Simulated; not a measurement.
# Ca6MoSb2, HSE06: a self-consistent calculation at fixed positions

Program: an electronic-structure code (development build), plane waves with its own PAW datasets. The cell is a known structure type with other elements put in, then strained and with its atoms displaced. It was generated, and needn't be a real material.

## Input

Lengths are in Å, energies in eV and positions fractional. Keys for the starting density, mixing and convergence are left out.

```yaml
crystal:
  lattice:
    - [4.092925, 6.811934, 0.052943]
    - [-4.185943, 6.865638, 0.036562]
    - [0.0088, 0.027762, 4.359621]
  atoms:
    - { symbol: Ca, position: [0.262006, 0.738179, 0.997274] }
    - { symbol: Ca, position: [0.733967, 0.040541, 0.967744] }
    - { symbol: Ca, position: [0.956364, 0.249262, 0.047228] }
    - { symbol: Mo, position: [0.013096, 0.013908, 0.564744] }
    - { symbol: Ca, position: [0.566747, 0.44409, 0.533309] }
    - { symbol: Ca, position: [0.361586, 0.982096, 0.486452] }
    - { symbol: Ca, position: [0.97365, 0.593477, 0.497437] }
    - { symbol: Sb, position: [0.309073, 0.331759, 0.077317] }
    - { symbol: Sb, position: [0.683657, 0.665593, 0.998276] }
kpoints:
  mp_grid: { grid: [2, 2, 3], shift: [0, 0, 0] }
magnetization:
  spin_polarized: false
scf:
  occupations: { method: methfessel_paxton, width: 0.0564 }
hamiltonian:
  pseudopotentials: { kind: paw }
  xc: hse06
basis:
  ecutwfc: 420
```

## Result

The hybrid ran on the mesh above. Its free energy and density were then corrected to a 3×3×4 mesh, by adding the change that a PBE run showed between the two meshes.

- Free energy: -28841.1255 eV per cell, -3204.5695 eV per atom (its zero depends on the PAW datasets)
- Valence electrons: 104
- k-points at the start of the run: 8
- Spin: not polarised

Electrons near each atom are the smooth valence density's integral over a sphere (radii in Å: Ca 1.40, Mo 1.40, Sb 1.40). The spheres may overlap, only waves up to 11 Å⁻¹ are summed, and the values aren't ionic charges.

| Atom | Electrons |
|---|---|
| Ca 1 | 8.56 |
| Ca 2 | 8.56 |
| Ca 3 | 8.68 |
| Mo 4 | 12.71 |
| Ca 5 | 8.43 |
| Ca 6 | 8.55 |
| Ca 7 | 8.42 |
| Sb 8 | 13.25 |
| Sb 9 | 13.34 |

Long-wave Fourier components of the smooth valence density, as its integral over the cell times exp(-iG·r), in electrons:

| h k l | d, Å | Re | Im |
|---|---|---|---|
| 0 1 0 | 7.124 | 0.17 | -0.67 |
| 1 0 0 | 7.040 | 4.14 | -0.66 |
| 1 1 0 | 6.838 | 4.30 | -6.63 |
| 0 0 1 | 4.359 | 11.7 | -0.89 |
| 1 -1 0 | 4.139 | 16.1 | 0.29 |
| 1 2 0 | 4.016 | 21.1 | -4.24 |
| 2 1 0 | 3.971 | 12.6 | -2.12 |
| 0 1 1 | 3.724 | -13.0 | 3.87 |
| 1 0 1 | 3.723 | -13.9 | 7.06 |
| 0 1 -1 | 3.713 | -2.62 | -7.33 |
| 1 1 1 | 3.698 | -7.11 | 11.9 |
| 1 0 -1 | 3.690 | -1.73 | 2.00 |
| 1 1 -1 | 3.655 | -9.11 | -4.60 |
| 0 2 0 | 3.562 | 5.07 | -6.24 |

This state isn't known to be the ground state.
